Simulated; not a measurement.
# C4H6, PBE: a self-consistent calculation at fixed positions

Program: an electronic-structure code (development build), plane waves with its own PAW datasets. The cell is strained, with displaced atoms. It was generated, and needn't be a real material.

## Input

Lengths are in Å, energies in eV and positions fractional. Keys for the starting density, mixing and convergence are left out.

```yaml
crystal:
  lattice:
    - [3.487334, 3.311493, -0.089819]
    - [3.422107, -3.239156, -0.050402]
    - [0.833043, 0.032341, -4.037034]
  atoms:
    - { symbol: C, position: [0.072677, 0.05987, 0.915996] }
    - { symbol: C, position: [0.920171, 0.9278, 0.084822] }
    - { symbol: C, position: [0.269425, 0.286573, 0.71974] }
    - { symbol: C, position: [0.75241, 0.725315, 0.268505] }
    - { symbol: H, position: [0.2679, 0.265393, 0.445687] }
    - { symbol: H, position: [0.71103, 0.724629, 0.538004] }
    - { symbol: H, position: [0.478256, 0.208372, 0.773362] }
    - { symbol: H, position: [0.80641, 0.507702, 0.222198] }
    - { symbol: H, position: [0.514159, 0.781048, 0.23505] }
    - { symbol: H, position: [0.23401, 0.487193, 0.76791] }
kpoints:
  mp_grid: { grid: [4, 4, 5], shift: [0.5, 0.5, 0.5] }
magnetization:
  spin_polarized: false
scf:
  occupations: { method: gaussian, width: 0.117 }
  lower_state_search: "off"
hamiltonian:
  pseudopotentials: { kind: paw }
  xc: pbe
basis:
  ecutwfc: 420
```

## Result

- Free energy: -1096.2930 eV per cell, -109.6293 eV per atom (its zero depends on the PAW datasets)
- Energy extrapolated to zero smearing: -1096.2930 eV per cell
- Valence electrons: 22
- k-points at the start of the run: 40
- Spin: not polarised

Electrons near each atom are the smooth valence density's integral over a sphere (radii in Å: C 1.06, H 0.66). The spheres may overlap, only waves up to 11 Å⁻¹ are summed, and the values aren't ionic charges.

| Atom | Electrons |
|---|---|
| C 1 | 4.97 |
| C 2 | 5.25 |
| C 3 | 4.66 |
| C 4 | 4.83 |
| H 5 | 0.80 |
| H 6 | 0.87 |
| H 7 | 0.87 |
| H 8 | 0.88 |
| H 9 | 0.77 |
| H 10 | 1.00 |

Long-wave Fourier components of the smooth valence density, as its integral over the cell times exp(-iG·r), in electrons:

| h k l | d, Å | Re | Im |
|---|---|---|---|
| 1 0 0 | 4.738 | 3.88 | 0.07 |
| 0 1 0 | 4.656 | 3.19 | 0.25 |
| 0 0 1 | 4.019 | 3.16 | -0.12 |
| 1 1 0 | 3.369 | -3.83 | 0.67 |
| 1 0 1 | 3.348 | 11.7 | -0.20 |
| 0 1 1 | 3.287 | 11.4 | 0.18 |
| 1 -1 0 | 3.275 | 11.3 | -0.19 |
| 1 1 1 | 2.920 | 2.65 | 0.50 |
| 0 1 -1 | 2.845 | -2.42 | 0.37 |
| 1 0 -1 | 2.843 | -2.76 | 0.69 |
| 1 -1 1 | 2.553 | 1.27 | -0.10 |
| 1 -1 -1 | 2.525 | 2.06 | -0.17 |
| 2 0 0 | 2.369 | -2.17 | 0.76 |
| 1 1 -1 | 2.339 | 5.07 | -0.17 |

This state isn't known to be the ground state.
